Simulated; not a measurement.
# C4La2B4, a composed functional +U: a self-consistent calculation at fixed positions

Program: an electronic-structure code (development build), plane waves with its own PAW datasets. The cell is a known structure type with other elements put in, at an estimated volume. It was generated, and needn't be a real material.

## Input

Lengths are in Å, energies in eV and positions fractional. Keys for the starting density, mixing and convergence are left out.

```yaml
crystal:
  lattice:
    - [5.421485, 0.0, 0.0]
    - [0.0, 5.421485, 0.0]
    - [0.0, 0.0, 3.843348]
  atoms:
    - { symbol: C, position: [0.1601, 0.6601, 0.5] }
    - { symbol: C, position: [0.3399, 0.1601, 0.5] }
    - { symbol: C, position: [0.8399, 0.3399, 0.5] }
    - { symbol: C, position: [0.6601, 0.8399, 0.5] }
    - { symbol: La, position: [0.0, 0.0, 0.0] }
    - { symbol: La, position: [0.5, 0.5, 0.0] }
    - { symbol: B, position: [0.3618, 0.8618, 0.5] }
    - { symbol: B, position: [0.1382, 0.3618, 0.5] }
    - { symbol: B, position: [0.6382, 0.1382, 0.5] }
    - { symbol: B, position: [0.8618, 0.6382, 0.5] }
kpoints:
  mp_grid: { grid: [4, 4, 5], shift: [0.0, 0.0, 0.5] }
magnetization:
  spin_polarized: false
scf:
  occupations: { method: cold, width: 0.0437 }
  lower_state_search: "off"
hamiltonian:
  pseudopotentials: { kind: paw }
  xc: { exchange: r2scan, correlation: pbesol }
  hubbard:
    projectors: all-electron-ortho-atomic
    sites: [{ species: La, l: f, u_eff: 6.72 }]
basis:
  ecutwfc: 500
```

## Result

- Free energy: -14193.4063 eV per cell, -1419.3406 eV per atom (its zero depends on the PAW datasets)
- Energy extrapolated to zero smearing: -14193.4053 eV per cell
- Valence electrons: 50
- k-points at the start of the run: 18
- Spin: not polarised

Electrons near each atom are the smooth valence density's integral over a sphere (radii in Å: C 1.06, La 1.40, B 1.15). The spheres may overlap, only waves up to 11 Å⁻¹ are summed, and the values aren't ionic charges.

| Atom | Electrons |
|---|---|
| C 1 | 4.32 |
| C 2 | 4.32 |
| C 3 | 4.32 |
| C 4 | 4.32 |
| La 5 | 8.28 |
| La 6 | 8.28 |
| B 7 | 3.74 |
| B 8 | 3.74 |
| B 9 | 3.74 |
| B 10 | 3.74 |

Eigenvalues of the Hubbard occupation matrices (for one spin):

- La 5 4f: 0.00 0.00 0.01 0.01 0.01 0.01 0.02
- La 6 4f: 0.00 0.00 0.01 0.01 0.01 0.01 0.02

Long-wave Fourier components of the smooth valence density, as its integral over the cell times exp(-iG·r), in electrons:

| h k l | d, Å | Re | Im |
|---|---|---|---|
| 0 0 1 | 3.843 | -7.98 | 0.00 |
| 1 1 0 | 3.834 | 4.83 | 0.00 |
| 1 -1 0 | 3.834 | 4.83 | 0.00 |
| 1 1 1 | 2.714 | 11.0 | 0.00 |
| 1 1 -1 | 2.714 | 11.0 | 0.00 |
| 1 -1 1 | 2.714 | 11.0 | 0.00 |
| 1 -1 -1 | 2.714 | 11.0 | 0.00 |
| 0 2 0 | 2.711 | 1.77 | 0.00 |
| 2 0 0 | 2.711 | 1.77 | 0.00 |
| 1 2 0 | 2.425 | -2.98 | 0.00 |
| 1 -2 0 | 2.425 | 2.98 | 0.00 |
| 2 1 0 | 2.425 | 2.98 | 0.00 |
| 2 -1 0 | 2.425 | -2.98 | 0.00 |
| 0 2 1 | 2.215 | 7.33 | 0.00 |

This state isn't known to be the ground state.
